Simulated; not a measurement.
# YbN, a composed functional: a self-consistent calculation at fixed positions

Program: an electronic-structure code (development build), plane waves with its own PAW datasets. The cell is a known structure type with other elements put in, then strained and with its atoms displaced. It was generated, and needn't be a real material.

## Input

Lengths are in Å, energies in eV and positions fractional. Keys for the starting density, mixing and convergence are left out.

```yaml
crystal:
  lattice:
    - [-0.010069, 2.42789, 2.439583]
    - [2.418596, 0.00131, 2.428204]
    - [2.424686, 2.4226, -0.004779]
  atoms:
    - { symbol: Yb, position: [0.027136, 0.96242, 0.990143] }
    - { symbol: "N", position: [0.497693, 0.479596, 0.532997] }
kpoints:
  mp_grid: { grid: [6, 6, 6], shift: [0.5, 0.5, 0.5] }
magnetization:
  spin_polarized: false
scf:
  occupations: { method: gaussian, width: 0.0165 }
  lower_state_search: standard
hamiltonian:
  pseudopotentials: { kind: paw }
  xc: { exchange: r2scan, correlation: pbe }
basis:
  ecutwfc: 500
```

## Result

- Free energy: -14191.4326 eV per cell, -7095.7163 eV per atom (its zero depends on the PAW datasets)
- Energy extrapolated to zero smearing: -14191.4322 eV per cell
- Valence electrons: 29
- k-points at the start of the run: 108
- Spin: not polarised

Electrons near each atom are the smooth valence density's integral over a sphere (radii in Å: Yb 1.40, N 1.02). The spheres may overlap, only waves up to 11 Å⁻¹ are summed, and the values aren't ionic charges.

| Atom | Electrons |
|---|---|
| Yb 1 | 22.14 |
| N 2 | 4.84 |

Long-wave Fourier components of the smooth valence density, as its integral over the cell times exp(-iG·r), in electrons:

| h k l | d, Å | Re | Im |
|---|---|---|---|
| 1 0 0 | 2.815 | 12.2 | -2.73 |
| 0 0 1 | 2.807 | 12.5 | 1.66 |
| 1 1 1 | 2.800 | 12.3 | 2.21 |
| 0 1 0 | 2.798 | 12.0 | 3.25 |
| 1 1 0 | 2.436 | 17.0 | 1.34 |
| 0 1 1 | 2.427 | 16.4 | 3.90 |
| 1 0 1 | 2.425 | 16.8 | -2.08 |
| 1 0 -1 | 1.725 | 11.0 | -1.94 |
| 2 1 1 | 1.721 | 11.2 | -0.49 |
| 1 -1 0 | 1.717 | 10.4 | -4.02 |
| 0 1 -1 | 1.716 | 11.0 | 2.17 |
| 1 1 2 | 1.714 | 10.9 | 1.44 |
| 1 2 1 | 1.714 | 10.5 | 3.55 |
| 2 1 0 | 1.472 | 6.74 | -0.94 |

This state isn't known to be the ground state.
